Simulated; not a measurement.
# Pt2Yb, a composed functional: a self-consistent calculation at fixed positions

Program: an electronic-structure code (development build), plane waves with its own PAW datasets. The cell is a known structure type with other elements put in, at an estimated volume. It was generated, and needn't be a real material.

## Input

Lengths are in Å, energies in eV and positions fractional. Keys for the starting density, mixing and convergence are left out.

```yaml
crystal:
  lattice:
    - [0.0, 3.49818036, 0.0]
    - [3.49818036, 0.0, 0.0]
    - [1.74909018, 1.74909018, -4.27648466]
  atoms:
    - { symbol: Pt, position: [0.333, 0.333, 0.334] }
    - { symbol: Pt, position: [0.667, 0.667, 0.666] }
    - { symbol: Yb, position: [0.0, 0.0, 0.0], spin: 1.0 }
kpoints:
  mp_grid: { grid: [3, 3, 3], shift: [0, 0, 0] }
magnetization:
  spin_polarized: true
scf:
  occupations: { method: fermi_dirac }
hamiltonian:
  pseudopotentials: { kind: paw }
  xc: { preset: r2scan0, exx: 0.122 }
basis:
  ecutwfc: 500
```

## Result

The hybrid ran on the mesh above. Its free energy and density were then corrected to a 6×6×4 mesh, by adding the change that an r2SCAN run showed between the two meshes.

- Free energy: -38875.5692 eV per cell, -12958.5231 eV per atom (its zero depends on the PAW datasets)
- Valence electrons: 60
- k-points at the start of the run: 6
- Spin: collinear
- Total spin moment of the cell: about 0.9 μB

Electrons near each atom are the smooth valence density's integral over a sphere (radii in Å: Pt 1.40, Yb 1.40). The spheres may overlap, only waves up to 11 Å⁻¹ are summed, and the values aren't ionic charges. The spin moments are the program's own, from other spheres that don't overlap.

| Atom | Electrons | Spin moment, μB |
|---|---|---|
| Pt 1 | 17.16 | 0.03 |
| Pt 2 | 17.16 | 0.03 |
| Yb 3 | 22.15 | 0.95 |

Long-wave Fourier components of the smooth valence density, as the integral over the cell of the density times exp(-iG·r), in electrons:

| h k l | d, Å | Re | Im |
|---|---|---|---|
| 0 0 1 | 4.277 | 5.32 | 0.00 |
| 0 1 0 | 3.238 | 5.34 | 0.00 |
| 0 1 1 | 3.238 | 5.34 | 0.00 |
| 1 0 0 | 3.238 | 5.34 | 0.00 |
| 1 0 1 | 3.238 | 5.34 | 0.00 |
| 1 1 1 | 2.474 | 31.9 | 0.00 |
| 1 -1 0 | 2.474 | 31.9 | 0.00 |
| 0 1 2 | 2.210 | 28.0 | 0.00 |
| 0 1 -1 | 2.210 | 28.0 | 0.00 |
| 1 0 2 | 2.210 | 28.0 | 0.00 |
| 1 0 -1 | 2.210 | 28.0 | 0.00 |
| 1 1 0 | 2.141 | 5.38 | 0.00 |
| 1 1 2 | 2.141 | 5.39 | 0.00 |
| 1 -1 1 | 2.141 | 5.39 | 0.00 |

This state isn't known to be the ground state. The atoms' spin moments are those before the correction to the finer mesh.
